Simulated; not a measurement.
# Ga2Na2P4K4, a composed functional: a self-consistent calculation at fixed positions

Program: an electronic-structure code (development build), plane waves with its own PAW datasets. The cell is strained, with displaced atoms. It was generated, and needn't be a real material.

## Input

Lengths are in Å, energies in eV and positions fractional. Keys for the starting density, mixing and convergence are left out.

```yaml
crystal:
  lattice:
    - [-0.008829, 0.000807, 6.349788]
    - [6.57472, 0.022871, -0.009122]
    - [3.316832, 7.162967, -3.178542]
  atoms:
    - { symbol: Ga, position: [0.768781, 0.480159, 0.023963] }
    - { symbol: Ga, position: [0.237759, 0.503406, 0.984116] }
    - { symbol: Na, position: [0.23552, 0.953845, 0.005855] }
    - { symbol: Na, position: [0.725652, 0.995205, 0.994147] }
    - { symbol: P, position: [0.56593, 0.594931, 0.187177] }
    - { symbol: P, position: [0.416497, 0.391247, 0.821215] }
    - { symbol: P, position: [0.901637, 0.760926, 0.820101] }
    - { symbol: P, position: [0.054132, 0.220691, 0.157861] }
    - { symbol: K, position: [0.776031, 0.421124, 0.645469] }
    - { symbol: K, position: [0.233066, 0.57642, 0.350647] }
    - { symbol: K, position: [0.687439, 0.055185, 0.33625] }
    - { symbol: K, position: [0.312116, 0.93654, 0.625522] }
kpoints:
  mp_grid: { grid: [3, 3, 3], shift: [0.5, 0.5, 0.5] }
magnetization:
  spin_polarized: false
scf:
  occupations: { method: fermi_dirac }
  lower_state_search: "off"
hamiltonian:
  pseudopotentials: { kind: paw }
  xc: { exchange: b88, correlation: vwn5 }
basis:
  ecutwfc: 420
```

## Result

- Free energy: -20009.4349 eV per cell, -1667.4529 eV per atom (its zero depends on the PAW datasets)
- Energy extrapolated to zero smearing: -20009.4348 eV per cell
- Valence electrons: 100
- k-points at the start of the run: 14
- Spin: not polarised

Electrons near each atom are the smooth valence density's integral over a sphere (radii in Å: Ga 1.40, Na 1.40, P 1.39, K 1.40). The spheres may overlap, only waves up to 11 Å⁻¹ are summed, and the values aren't ionic charges.

| Atom | Electrons |
|---|---|
| Ga 1 | 12.43 |
| Ga 2 | 12.30 |
| Na 3 | 8.40 |
| Na 4 | 8.38 |
| P 5 | 4.60 |
| P 6 | 4.57 |
| P 7 | 4.64 |
| P 8 | 4.79 |
| K 9 | 7.87 |
| K 10 | 7.89 |
| K 11 | 7.88 |
| K 12 | 7.85 |

Long-wave Fourier components of the smooth valence density, as its integral over the cell times exp(-iG·r), in electrons:

| h k l | d, Å | Re | Im |
|---|---|---|---|
| 0 0 1 | 7.152 | 29.4 | -1.64 |
| 0 1 1 | 5.990 | -11.2 | -0.46 |
| 0 1 0 | 5.958 | -12.2 | 1.37 |
| 1 0 0 | 5.804 | -2.00 | 0.45 |
| 1 0 -1 | 5.803 | 3.15 | 0.38 |
| 1 -1 -1 | 4.574 | -10.1 | 0.63 |
| 1 1 0 | 4.561 | 6.06 | 0.14 |
| 0 1 2 | 3.873 | -5.95 | 1.60 |
| 1 -1 -2 | 3.861 | 11.4 | -3.48 |
| 1 1 1 | 3.854 | 4.67 | -0.17 |
| 0 1 -1 | 3.847 | -6.65 | 0.69 |
| 1 -1 0 | 3.845 | -12.1 | 1.19 |
| 1 1 -1 | 3.837 | -7.49 | 3.16 |
| 1 0 1 | 3.813 | 4.95 | 1.31 |

This state isn't known to be the ground state.
